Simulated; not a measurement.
# YKSe2, r2SCAN: a self-consistent calculation at fixed positions

Program: an electronic-structure code (development build), plane waves with its own PAW datasets. The cell is a known structure type with other elements put in, at an estimated volume. It was generated, and needn't be a real material.

## Input

Lengths are in Å, energies in eV and positions fractional. Keys for the starting density, mixing and convergence are left out.

```yaml
crystal:
  lattice:
    - [4.086369, 0.0, 0.0]
    - [-2.043185, 3.538902, 0.0]
    - [0.0, -2.359265, 7.412153]
  atoms:
    - { symbol: "Y", position: [0.5, 0.0, 0.5], spin: 0.25 }
    - { symbol: K, position: [0.0, 0.0, 0.0], spin: 0.25 }
    - { symbol: Se, position: [0.23444, 0.46888, 0.70332], spin: 0.25 }
    - { symbol: Se, position: [0.76556, 0.53112, 0.29668], spin: 0.25 }
kpoints:
  mp_grid: { grid: [5, 5, 3], shift: [0.0, 0.0, 0.5] }
magnetization:
  spin_polarized: true
scf:
  occupations: { method: fermi_dirac, width: 0.059 }
hamiltonian:
  pseudopotentials: { kind: paw }
  xc: r2scan
basis:
  ecutwfc: 500
total_charge: 1.0
```

## Result

- Free energy: -16373.1504 eV per cell, -4093.2876 eV per atom (its zero depends on the PAW datasets)
- Energy extrapolated to zero smearing: -16373.1292 eV per cell
- Valence electrons: 51
- k-points at the start of the run: 38 (the crystal's symmetry wasn't imposed)
- Spin: collinear, with every site's spin moment under 0.01 μB

Electrons near each atom are the smooth valence density's integral over a sphere (radii in Å: Y 1.40, K 1.40, Se 1.40). The spheres may overlap, only waves up to 11 Å⁻¹ are summed, and the values aren't ionic charges.

| Atom | Electrons |
|---|---|
| Y 1 | 8.76 |
| K 2 | 7.87 |
| Se 3 | 15.01 |
| Se 4 | 15.01 |

Long-wave Fourier components of the smooth valence density, as its integral over the cell times exp(-iG·r), in electrons:

| h k l | d, Å | Re | Im |
|---|---|---|---|
| 0 0 1 | 7.412 | -10.1 | 0.00 |
| 0 0 2 | 3.706 | -8.13 | 0.00 |
| 0 1 -1 | 3.495 | 2.03 | 0.00 |
| 1 -1 0 | 3.495 | 2.03 | 0.00 |
| 1 0 0 | 3.495 | 2.03 | 0.00 |
| 0 1 0 | 3.372 | -11.5 | 0.00 |
| 1 -1 1 | 3.372 | -11.5 | 0.00 |
| 1 0 -1 | 3.372 | -11.5 | 0.00 |
| 0 1 -2 | 2.985 | 30.3 | 0.00 |
| 1 -1 -1 | 2.985 | 30.3 | 0.00 |
| 1 0 1 | 2.985 | 30.3 | 0.00 |
| 0 1 1 | 2.769 | 9.66 | 0.00 |
| 1 -1 2 | 2.769 | 9.66 | 0.00 |
| 1 0 -2 | 2.769 | 9.66 | 0.00 |

This state isn't known to be the ground state.
